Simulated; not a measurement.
# HSnGaCa, r2SCAN: a self-consistent calculation at fixed positions

Program: an electronic-structure code (development build), plane waves with its own PAW datasets. The cell is strained, with displaced atoms. It was generated, and needn't be a real material.

## Input

Lengths are in Å, energies in eV and positions fractional. Keys for the starting density, mixing and convergence are left out.

```yaml
crystal:
  lattice:
    - [2.144297, 3.763327, -0.019588]
    - [-2.192805, 3.791333, -0.133998]
    - [0.129613, -0.100456, 5.197369]
  atoms:
    - { symbol: H, position: [0.665385, 0.669359, 0.974613] }
    - { symbol: Sn, position: [0.332121, 0.328533, 0.452158] }
    - { symbol: Ga, position: [0.664295, 0.654623, 0.612092] }
    - { symbol: Ca, position: [0.001523, 0.996821, 0.994146] }
kpoints:
  mp_grid: { grid: [5, 5, 4], shift: [0.5, 0.0, 0.0] }
magnetization:
  spin_polarized: false
scf:
  occupations: { method: fermi_dirac, width: 0.0209 }
  lower_state_search: "off"
hamiltonian:
  pseudopotentials: { kind: paw }
  xc: r2scan
basis:
  ecutwfc: 500
```

## Result

- Free energy: -11668.2674 eV per cell, -2917.0668 eV per atom (its zero depends on the PAW datasets)
- Energy extrapolated to zero smearing: -11668.2674 eV per cell
- Valence electrons: 38
- k-points at the start of the run: 51
- Spin: not polarised

Electrons near each atom are the smooth valence density's integral over a sphere (radii in Å: H 0.66, Sn 1.40, Ga 1.40, Ca 1.40). The spheres may overlap, only waves up to 11 Å⁻¹ are summed, and the values aren't ionic charges.

| Atom | Electrons |
|---|---|
| H 1 | 0.63 |
| Sn 2 | 12.41 |
| Ga 3 | 12.17 |
| Ca 4 | 8.33 |

Long-wave Fourier components of the smooth valence density, as its integral over the cell times exp(-iG·r), in electrons:

| h k l | d, Å | Re | Im |
|---|---|---|---|
| 0 0 1 | 5.189 | -10.9 | 4.36 |
| 0 1 0 | 3.776 | -4.22 | 0.63 |
| 1 1 0 | 3.775 | -3.39 | -1.59 |
| 1 0 0 | 3.740 | -3.93 | 0.88 |
| 0 1 -1 | 3.151 | 20.7 | 4.08 |
| 1 1 -1 | 3.111 | 4.91 | 0.03 |
| 1 0 1 | 3.070 | 5.43 | -0.19 |
| 1 0 -1 | 2.999 | 19.8 | 3.03 |
| 1 1 1 | 2.997 | 19.7 | -1.85 |
| 0 1 1 | 2.965 | 5.59 | -0.17 |
| 0 0 2 | 2.595 | 12.7 | -3.73 |
| 0 1 -2 | 2.205 | -7.93 | -5.49 |
| 1 2 0 | 2.187 | 17.6 | 1.73 |
| 1 1 -2 | 2.178 | 10.0 | 0.99 |

This state isn't known to be the ground state.
